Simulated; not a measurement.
# TaCuN2, HSE06: a self-consistent calculation at fixed positions

Program: an electronic-structure code (development build), plane waves with its own PAW datasets. The cell matches entry 4030363 of the Crystallography Open Database, at 1.011 times its volume per atom.

## Input

Lengths are in Å, energies in eV and positions fractional. Keys for the starting density, mixing and convergence are left out.

```yaml
crystal:
  lattice:
    - [3.147321, 0.0, 0.0]
    - [-1.57366, 2.725664, 0.0]
    - [0.0, -1.817106, 5.833653]
  atoms:
    - { symbol: Ta, position: [0.5, 0.0, 0.5], spin: 0.0 }
    - { symbol: Cu, position: [0.0, 0.0, 0.0], spin: 1.0 }
    - { symbol: "N", position: [0.119, 0.238, 0.357], spin: 0.0 }
    - { symbol: "N", position: [0.881, 0.762, 0.643], spin: 0.0 }
kpoints:
  mp_grid: { grid: [4, 4, 2], shift: [0, 0, 0] }
magnetization:
  spin_polarized: true
scf:
  occupations: { method: gaussian, width: 0.0114 }
hamiltonian:
  pseudopotentials: { kind: paw }
  xc: hse06
basis:
  ecutwfc: 420
```

## Result

The hybrid ran on the mesh above. Its free energy and density were then corrected to a 7×7×3 mesh, by adding the change that a PBE run showed between the two meshes.

- Free energy: -17325.7508 eV per cell, -4331.4377 eV per atom (its zero depends on the PAW datasets)
- Valence electrons: 42
- k-points at the start of the run: 14
- Spin: collinear, with every site's spin moment under 0.01 μB

Electrons near each atom are the smooth valence density's integral over a sphere (radii in Å: Ta 1.40, Cu 1.40, N 1.02). The spheres may overlap, only waves up to 11 Å⁻¹ are summed, and the values aren't ionic charges.

| Atom | Electrons |
|---|---|
| Ta 1 | 12.10 |
| Cu 2 | 18.38 |
| N 3 | 5.25 |
| N 4 | 5.25 |

Long-wave Fourier components of the smooth valence density, as its integral over the cell times exp(-iG·r), in electrons:

| h k l | d, Å | Re | Im |
|---|---|---|---|
| 0 0 1 | 5.834 | 1.33 | 0.00 |
| 0 0 2 | 2.917 | 19.2 | 0.00 |
| 1 0 0 | 2.693 | 13.0 | 0.00 |
| 0 1 -1 | 2.693 | 13.0 | 0.00 |
| 1 -1 0 | 2.693 | 13.0 | 0.00 |
| 0 1 0 | 2.602 | 19.4 | 0.00 |
| 1 0 -1 | 2.602 | 19.4 | 0.00 |
| 1 -1 1 | 2.602 | 19.4 | 0.00 |
| 1 0 1 | 2.313 | 12.0 | 0.00 |
| 0 1 -2 | 2.313 | 12.0 | 0.00 |
| 1 -1 -1 | 2.313 | 12.0 | 0.00 |
| 1 0 -2 | 2.151 | 4.12 | 0.00 |
| 0 1 1 | 2.151 | 4.12 | 0.00 |
| 1 -1 2 | 2.151 | 4.12 | 0.00 |

This state isn't known to be the ground state.
